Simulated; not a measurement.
# La4Sn2Zn10, PBE: a self-consistent calculation at fixed positions

Program: an electronic-structure code (development build), plane waves with its own PAW datasets. The cell matches entry 4335662 of the Crystallography Open Database, at 0.975 times its volume per atom.

## Input

Lengths are in Å, energies in eV and positions fractional. Keys for the starting density, mixing and convergence are left out.

```yaml
crystal:
  lattice:
    - [4.512888, 0.0, 0.0]
    - [2.256444, -8.306717, 0.0]
    - [0.0, 0.0, -9.058105]
  atoms:
    - { symbol: La, position: [0.79365, 0.4127, 0.75] }
    - { symbol: La, position: [0.20635, 0.5873, 0.25] }
    - { symbol: La, position: [0.0, 0.0, 0.0] }
    - { symbol: La, position: [0.0, 0.0, 0.5] }
    - { symbol: Sn, position: [0.44323, 0.11354, 0.75] }
    - { symbol: Sn, position: [0.55677, 0.88646, 0.25] }
    - { symbol: Zn, position: [0.18519, 0.62962, 0.89132] }
    - { symbol: Zn, position: [0.81481, 0.37038, 0.39132] }
    - { symbol: Zn, position: [0.81481, 0.37038, 0.10868] }
    - { symbol: Zn, position: [0.18519, 0.62962, 0.60868] }
    - { symbol: Zn, position: [0.3441, 0.3118, 0.98482] }
    - { symbol: Zn, position: [0.6559, 0.6882, 0.48482] }
    - { symbol: Zn, position: [0.6559, 0.6882, 0.01518] }
    - { symbol: Zn, position: [0.3441, 0.3118, 0.51518] }
    - { symbol: Zn, position: [0.60207, 0.79586, 0.75] }
    - { symbol: Zn, position: [0.39793, 0.20414, 0.25] }
kpoints:
  mp_grid: { grid: [4, 2, 2], shift: [0.5, 0.5, 0.5] }
magnetization:
  spin_polarized: false
scf:
  occupations: { method: fermi_dirac }
  lower_state_search: "off"
hamiltonian:
  pseudopotentials: { kind: paw }
  xc: pbe
basis:
  ecutwfc: 420
```

## Result

- Free energy: -70246.5019 eV per cell, -4390.4064 eV per atom (its zero depends on the PAW datasets)
- Energy extrapolated to zero smearing: -70246.3373 eV per cell
- Valence electrons: 192
- k-points at the start of the run: 4
- Spin: not polarised

Electrons near each atom are the smooth valence density's integral over a sphere (radii in Å: La 1.40, Sn 1.40, Zn 1.40). The spheres may overlap, only waves up to 11 Å⁻¹ are summed, and the values aren't ionic charges.

| Atom | Electrons |
|---|---|
| La 1 | 8.29 |
| La 2 | 8.29 |
| La 3 | 8.15 |
| La 4 | 8.15 |
| Sn 5 | 12.45 |
| Sn 6 | 12.45 |
| Zn 7 | 11.37 |
| Zn 8 | 11.37 |
| Zn 9 | 11.37 |
| Zn 10 | 11.37 |
| Zn 11 | 11.39 |
| Zn 12 | 11.39 |
| Zn 13 | 11.39 |
| Zn 14 | 11.39 |
| Zn 15 | 11.27 |
| Zn 16 | 11.27 |

Long-wave Fourier components of the smooth valence density, as its integral over the cell times exp(-iG·r), in electrons:

| h k l | d, Å | Re | Im |
|---|---|---|---|
| 0 1 0 | 8.307 | -19.8 | 0.00 |
| 0 1 1 | 6.122 | -12.4 | 0.00 |
| 0 1 -1 | 6.122 | 12.4 | 0.00 |
| 0 0 2 | 4.529 | 6.02 | 0.00 |
| 1 0 0 | 4.355 | -25.7 | 0.00 |
| 1 1 0 | 4.355 | -25.7 | 0.00 |
| 0 2 0 | 4.153 | -25.7 | 0.00 |
| 0 1 2 | 3.976 | -18.6 | 0.00 |
| 0 1 -2 | 3.976 | -18.6 | 0.00 |
| 1 0 1 | 3.925 | 9.56 | 0.00 |
| 1 0 -1 | 3.925 | -9.56 | 0.00 |
| 1 1 1 | 3.925 | -9.58 | 0.00 |
| 1 1 -1 | 3.925 | 9.58 | 0.00 |
| 0 2 1 | 3.775 | 20.5 | 0.00 |

This state isn't known to be the ground state.
